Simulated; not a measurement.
# Na2Fe2F6, a composed functional: a self-consistent calculation at fixed positions

Program: an electronic-structure code (development build), plane waves with its own PAW datasets. The cell is strained, with displaced atoms. It was generated, and needn't be a real material.

## Input

Lengths are in Å, energies in eV and positions fractional. Keys for the starting density, mixing and convergence are left out.

```yaml
crystal:
  lattice:
    - [3.118464, 0.020711, -0.031852]
    - [1.525541, -5.24024, 0.054286]
    - [0.075715, 0.102597, -7.486334]
  atoms:
    - { symbol: Na, position: [0.754183, 0.514096, 0.748758] }
    - { symbol: Na, position: [0.226129, 0.512661, 0.22547] }
    - { symbol: Fe, position: [0.954884, 0.016803, 0.025592], spin: 4.0 }
    - { symbol: Fe, position: [0.05039, 0.992173, 0.485213], spin: -4.0 }
    - { symbol: F, position: [0.10194, 0.799165, 0.762537] }
    - { symbol: F, position: [0.930923, 0.122525, 0.24759] }
    - { symbol: F, position: [0.635599, 0.765867, 0.062027] }
    - { symbol: F, position: [0.363227, 0.261884, 0.541177] }
    - { symbol: F, position: [0.401185, 0.221396, 0.942955] }
    - { symbol: F, position: [0.584362, 0.747693, 0.420724] }
kpoints:
  mp_grid: { grid: [6, 4, 3], shift: [0.0, 0.0, 0.5] }
magnetization:
  spin_polarized: true
scf:
  occupations: { method: gaussian, width: 0.1239 }
hamiltonian:
  pseudopotentials: { kind: paw }
  xc: { exchange: b88, correlation: pbe }
basis:
  ecutwfc: 420
```

## Result

- Free energy: -16815.4120 eV per cell, -1681.5412 eV per atom (its zero depends on the PAW datasets)
- Energy extrapolated to zero smearing: -16815.4027 eV per cell
- Valence electrons: 92
- k-points at the start of the run: 38
- Spin: collinear
- Total spin moment of the cell: about 0.1 μB

Electrons near each atom are the smooth valence density's integral over a sphere (radii in Å: Na 1.40, Fe 1.40, F 0.96). The spheres may overlap, only waves up to 11 Å⁻¹ are summed, and the values aren't ionic charges. The spin moments are the program's own, from other spheres that don't overlap.

| Atom | Electrons | Spin moment, μB |
|---|---|---|
| Na 1 | 8.38 | 0.00 |
| Na 2 | 8.27 | 0.00 |
| Fe 3 | 16.26 | 3.10 |
| Fe 4 | 15.59 | -3.16 |
| F 5 | 6.71 | 0.01 |
| F 6 | 6.84 | 0.05 |
| F 7 | 6.75 | 0.08 |
| F 8 | 6.71 | -0.07 |
| F 9 | 6.75 | 0.09 |
| F 10 | 6.75 | -0.09 |

Long-wave Fourier components of the smooth valence density, as its integral over the cell times exp(-iG·r), in electrons:

| h k l | d, Å | Re | Im |
|---|---|---|---|
| 0 0 1 | 7.483 | 1.83 | -5.27 |
| 0 1 0 | 5.249 | 20.0 | 2.43 |
| 0 1 -1 | 4.353 | 2.56 | 5.00 |
| 0 1 1 | 4.244 | -0.27 | -6.84 |
| 0 0 2 | 3.742 | 15.5 | -1.39 |
| 0 1 -2 | 3.086 | 31.5 | -6.38 |
| 0 1 2 | 3.009 | 28.7 | -3.97 |
| 1 0 0 | 2.999 | 15.7 | -1.76 |
| 1 1 0 | 2.978 | 15.3 | 0.19 |
| 1 0 1 | 2.810 | -1.69 | 4.66 |
| 1 1 1 | 2.778 | 1.26 | 3.96 |
| 1 0 -1 | 2.758 | 2.99 | 10.3 |
| 1 1 -1 | 2.756 | -3.57 | 10.1 |
| 0 2 0 | 2.624 | 9.14 | -5.59 |

This state isn't known to be the ground state.
